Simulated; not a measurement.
# AlLiGa, r2SCAN: a self-consistent calculation at fixed positions

Program: an electronic-structure code (development build), plane waves with its own PAW datasets. The cell is a known structure type with other elements put in, then strained and with its atoms displaced. It was generated, and needn't be a real material.

## Input

Lengths are in Å, energies in eV and positions fractional. Keys for the starting density, mixing and convergence are left out.

```yaml
crystal:
  lattice:
    - [0.017273, 2.886655, 2.970122]
    - [3.06773, -0.004488, 2.991883]
    - [3.023819, 2.864504, 0.039424]
  atoms:
    - { symbol: Al, position: [0.981705, 0.004937, 0.007047] }
    - { symbol: Li, position: [0.49206, 0.514904, 0.496684] }
    - { symbol: Ga, position: [0.250335, 0.246911, 0.255969] }
kpoints:
  mp_grid: { grid: [5, 5, 5], shift: [0.5, 0.5, 0.5] }
magnetization:
  spin_polarized: false
scf:
  occupations: { method: gaussian, width: 0.1919 }
  lower_state_search: "off"
hamiltonian:
  pseudopotentials: { kind: paw }
  xc: r2scan
basis:
  ecutwfc: 500
```

## Result

- Free energy: -4536.2254 eV per cell, -1512.0751 eV per atom (its zero depends on the PAW datasets)
- Energy extrapolated to zero smearing: -4536.2177 eV per cell
- Valence electrons: 19
- k-points at the start of the run: 63
- Spin: not polarised

Electrons near each atom are the smooth valence density's integral over a sphere (radii in Å: Al 1.40, Li 1.40, Ga 1.40). The spheres may overlap, only waves up to 11 Å⁻¹ are summed, and the values aren't ionic charges.

| Atom | Electrons |
|---|---|
| Al 1 | 2.12 |
| Li 2 | 2.95 |
| Ga 3 | 12.31 |

Long-wave Fourier components of the smooth valence density, as its integral over the cell times exp(-iG·r), in electrons:

| h k l | d, Å | Re | Im |
|---|---|---|---|
| 0 1 0 | 3.440 | -1.00 | -9.62 |
| 1 1 1 | 3.433 | -1.00 | 9.86 |
| 1 0 0 | 3.409 | -1.24 | -9.75 |
| 0 0 1 | 3.374 | -1.59 | -9.75 |
| 0 1 1 | 3.037 | -6.82 | 0.00 |
| 1 1 0 | 2.961 | -6.77 | -0.19 |
| 1 0 1 | 2.878 | -6.72 | 0.52 |
| 1 2 1 | 2.142 | 8.69 | -0.18 |
| 1 0 -1 | 2.099 | 8.54 | 0.28 |
| 1 -1 0 | 2.098 | 8.53 | 0.05 |
| 1 1 2 | 2.079 | 8.50 | -0.41 |
| 2 1 1 | 2.070 | 8.47 | -0.13 |
| 0 1 -1 | 2.057 | 8.42 | 0.23 |
| 0 2 1 | 1.831 | -1.59 | 6.60 |

This state isn't known to be the ground state.
